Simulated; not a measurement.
# Cu2Br2PbLi3, r2SCAN +U: a self-consistent calculation at fixed positions

Program: an electronic-structure code (development build), plane waves with its own PAW datasets. The cell is a stack of two films. It was generated, and needn't be a real material.

## Input

Lengths are in Å, energies in eV and positions fractional. Keys for the starting density, mixing and convergence are left out.

```yaml
crystal:
  lattice:
    - [4.31073, -0.095139, 0.067109]
    - [2.072972, 3.593839, 0.038658]
    - [0.159208, 0.013981, 10.330732]
  atoms:
    - { symbol: Cu, position: [0.247785, 0.543805, 0.081733], spin: 1.0 }
    - { symbol: Cu, position: [0.530302, 0.918204, 0.373196], spin: 1.0 }
    - { symbol: Br, position: [0.570403, 0.901213, 0.151798] }
    - { symbol: Br, position: [0.865702, 0.252365, 0.418541] }
    - { symbol: Pb, position: [0.558543, 0.24612, 0.583484] }
    - { symbol: Li, position: [0.237809, 0.041751, 0.807269] }
    - { symbol: Li, position: [0.894255, 0.696272, 0.700688] }
    - { symbol: Li, position: [0.576782, 0.379777, 0.917733] }
kpoints:
  mp_grid: { grid: [5, 5, 2], shift: [0.0, 0.0, 0.0] }
magnetization:
  spin_polarized: true
scf:
  occupations: { method: cold, width: 0.1182 }
hamiltonian:
  pseudopotentials: { kind: paw }
  xc: r2scan
  hubbard:
    projectors: all-electron-ortho-atomic
    sites: [{ species: Cu, l: d, u_eff: 3.61 }]
basis:
  ecutwfc: 500
```

## Result

- Free energy: -31379.4289 eV per cell, -3922.4286 eV per atom (its zero depends on the PAW datasets)
- Energy extrapolated to zero smearing: -31379.4303 eV per cell
- Valence electrons: 75
- k-points at the start of the run: 26
- Spin: collinear
- Total spin moment of the cell: about 0.2 μB

Electrons near each atom are the smooth valence density's integral over a sphere (radii in Å: Cu 1.40, Br 1.40, Pb 1.40, Li 1.40). The spheres may overlap, only waves up to 11 Å⁻¹ are summed, and the values aren't ionic charges. The spin moments are the program's own, from other spheres that don't overlap.

| Atom | Electrons | Spin moment, μB |
|---|---|---|
| Cu 1 | 18.36 | 0.01 |
| Cu 2 | 18.71 | 0.01 |
| Br 3 | 6.25 | 0.01 |
| Br 4 | 6.68 | 0.01 |
| Pb 5 | 12.56 | 0.01 |
| Li 6 | 2.51 | 0.01 |
| Li 7 | 2.90 | 0.01 |
| Li 8 | 2.81 | 0.01 |

Long-wave Fourier components of the smooth valence density, as its integral over the cell times exp(-iG·r), in electrons:

| h k l | d, Å | Re | Im |
|---|---|---|---|
| 0 0 1 | 10.327 | -7.50 | -17.4 |
| 0 0 2 | 5.163 | 12.5 | -5.39 |
| 1 0 0 | 3.781 | -25.0 | -4.87 |
| 0 1 0 | 3.639 | 1.58 | 1.63 |
| 1 1 0 | 3.635 | -8.95 | 15.2 |
| 1 0 1 | 3.580 | 7.80 | -11.1 |
| 1 0 -1 | 3.522 | 16.3 | -29.2 |
| 1 1 1 | 3.460 | 7.53 | 21.3 |
| 0 0 3 | 3.442 | 8.38 | -22.0 |
| 0 1 1 | 3.436 | -10.3 | 3.93 |
| 0 1 -1 | 3.428 | -32.3 | 12.2 |
| 1 1 -1 | 3.399 | 10.5 | 0.15 |
| 1 0 2 | 3.088 | -15.9 | -11.2 |
| 1 0 -2 | 3.014 | 9.18 | 1.43 |

This state isn't known to be the ground state.
